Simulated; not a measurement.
# ReCs2Cl6, r2SCAN: a self-consistent calculation at fixed positions

Program: an electronic-structure code (development build), plane waves with its own PAW datasets. The cell is a known structure type with other elements put in, at an estimated volume. It was generated, and needn't be a real material.

## Input

Lengths are in Å, energies in eV and positions fractional. Keys for the starting density, mixing and convergence are left out.

```yaml
crystal:
  lattice:
    - [0.0, 5.18331541, 5.18331541]
    - [5.18331541, 0.0, 5.18331541]
    - [5.18331541, 5.18331541, 0.0]
  atoms:
    - { symbol: Re, position: [0.0, 0.0, 0.0] }
    - { symbol: Cs, position: [0.25, 0.25, 0.25] }
    - { symbol: Cs, position: [0.75, 0.75, 0.75] }
    - { symbol: Cl, position: [0.765, 0.235, 0.235] }
    - { symbol: Cl, position: [0.235, 0.765, 0.235] }
    - { symbol: Cl, position: [0.235, 0.765, 0.765] }
    - { symbol: Cl, position: [0.765, 0.235, 0.765] }
    - { symbol: Cl, position: [0.235, 0.235, 0.765] }
    - { symbol: Cl, position: [0.765, 0.765, 0.235] }
kpoints:
  mp_grid: { grid: [3, 3, 3], shift: [0.0, 0.0, 0.0] }
magnetization:
  spin_polarized: false
scf:
  occupations: { method: methfessel_paxton, width: 0.2611 }
  lower_state_search: "off"
hamiltonian:
  pseudopotentials: { kind: paw }
  xc: r2scan
basis:
  ecutwfc: 500
```

## Result

- Free energy: -28766.9648 eV per cell, -3196.3294 eV per atom (its zero depends on the PAW datasets)
- Energy extrapolated to zero smearing: -28766.9247 eV per cell
- Valence electrons: 75
- k-points at the start of the run: 4
- Spin: not polarised

Electrons near each atom are the smooth valence density's integral over a sphere (radii in Å: Re 1.40, Cs 1.40, Cl 1.28). The spheres may overlap, only waves up to 11 Å⁻¹ are summed, and the values aren't ionic charges.

| Atom | Electrons |
|---|---|
| Re 1 | 13.33 |
| Cs 2 | 6.68 |
| Cs 3 | 6.68 |
| Cl 4 | 6.22 |
| Cl 5 | 6.22 |
| Cl 6 | 6.22 |
| Cl 7 | 6.22 |
| Cl 8 | 6.22 |
| Cl 9 | 6.22 |

Long-wave Fourier components of the smooth valence density, as its integral over the cell times exp(-iG·r), in electrons:

| h k l | d, Å | Re | Im |
|---|---|---|---|
| 0 1 0 | 5.985 | 15.8 | 0.00 |
| 1 0 0 | 5.985 | 15.8 | 0.00 |
| 1 1 1 | 5.985 | 15.8 | 0.00 |
| 0 0 1 | 5.985 | 15.8 | 0.00 |
| 0 1 1 | 5.183 | 11.3 | 0.00 |
| 1 0 1 | 5.183 | 11.3 | 0.00 |
| 1 1 0 | 5.183 | 11.3 | 0.00 |
| 1 -1 0 | 3.665 | 9.38 | 0.00 |
| 1 2 1 | 3.665 | 9.38 | 0.00 |
| 2 1 1 | 3.665 | 9.38 | 0.00 |
| 0 1 -1 | 3.665 | 9.38 | 0.00 |
| 1 0 -1 | 3.665 | 9.38 | 0.00 |
| 1 1 2 | 3.665 | 9.38 | 0.00 |
| 0 2 1 | 3.126 | 7.72 | 0.00 |

This state isn't known to be the ground state.
